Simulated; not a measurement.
# Au8F2La2, a composed functional: a self-consistent calculation at fixed positions

Program: an electronic-structure code (development build), plane waves with its own PAW datasets. The cell is a known structure type with other elements put in, at an estimated volume. It was generated, and needn't be a real material.

## Input

Lengths are in Å, energies in eV and positions fractional. Keys for the starting density, mixing and convergence are left out.

```yaml
crystal:
  lattice:
    - [4.173615, 0.0, 0.0]
    - [2.086807, -7.866268, 0.0]
    - [0.0, 0.0, -6.724157]
  atoms:
    - { symbol: Au, position: [0.5, 0.0, 0.0] }
    - { symbol: Au, position: [0.5, 0.0, 0.5] }
    - { symbol: F, position: [0.77329, 0.45342, 0.75] }
    - { symbol: F, position: [0.22671, 0.54658, 0.25] }
    - { symbol: Au, position: [0.31135, 0.3773, 0.9506] }
    - { symbol: Au, position: [0.68865, 0.6227, 0.4506] }
    - { symbol: Au, position: [0.68865, 0.6227, 0.0494] }
    - { symbol: Au, position: [0.31135, 0.3773, 0.5494] }
    - { symbol: La, position: [0.11786, 0.76428, 0.75] }
    - { symbol: La, position: [0.88214, 0.23572, 0.25] }
    - { symbol: Au, position: [0.92409, 0.15182, 0.75] }
    - { symbol: Au, position: [0.07591, 0.84818, 0.25] }
kpoints:
  mp_grid: { grid: [5, 3, 3], shift: [0.5, 0.5, 0.0] }
magnetization:
  spin_polarized: false
scf:
  occupations: { method: fermi_dirac }
  lower_state_search: "off"
hamiltonian:
  pseudopotentials: { kind: paw }
  xc: { exchange: r2scan, correlation: pbe }
basis:
  ecutwfc: 500
```

## Result

- Free energy: -119442.7794 eV per cell, -9953.5650 eV per atom (its zero depends on the PAW datasets)
- Energy extrapolated to zero smearing: -119442.7173 eV per cell
- Valence electrons: 188
- k-points at the start of the run: 16
- Spin: not polarised

Electrons near each atom are the smooth valence density's integral over a sphere (radii in Å: Au 1.40, F 0.96, La 1.40). The spheres may overlap, only waves up to 11 Å⁻¹ are summed, and the values aren't ionic charges.

| Atom | Electrons |
|---|---|
| Au 1 | 17.84 |
| Au 2 | 17.84 |
| F 3 | 6.72 |
| F 4 | 6.72 |
| Au 5 | 17.90 |
| Au 6 | 17.90 |
| Au 7 | 17.90 |
| Au 8 | 17.90 |
| La 9 | 8.17 |
| La 10 | 8.17 |
| Au 11 | 17.82 |
| Au 12 | 17.82 |

Long-wave Fourier components of the smooth valence density, as its integral over the cell times exp(-iG·r), in electrons:

| h k l | d, Å | Re | Im |
|---|---|---|---|
| 0 1 0 | 7.866 | -6.18 | 0.00 |
| 0 1 1 | 5.111 | 28.6 | 0.00 |
| 0 1 -1 | 5.111 | -28.6 | 0.00 |
| 1 0 0 | 4.034 | -14.4 | 0.00 |
| 1 1 0 | 4.034 | -14.4 | 0.00 |
| 0 2 0 | 3.933 | 19.5 | 0.00 |
| 1 0 1 | 3.459 | -2.08 | 0.00 |
| 1 0 -1 | 3.459 | 2.08 | 0.00 |
| 1 1 1 | 3.459 | 2.08 | 0.00 |
| 1 1 -1 | 3.459 | -2.08 | 0.00 |
| 0 2 1 | 3.395 | 0.71 | 0.00 |
| 0 2 -1 | 3.395 | -0.71 | 0.00 |
| 0 0 2 | 3.362 | 21.2 | 0.00 |
| 1 2 0 | 3.266 | 14.4 | 0.00 |

This state isn't known to be the ground state.
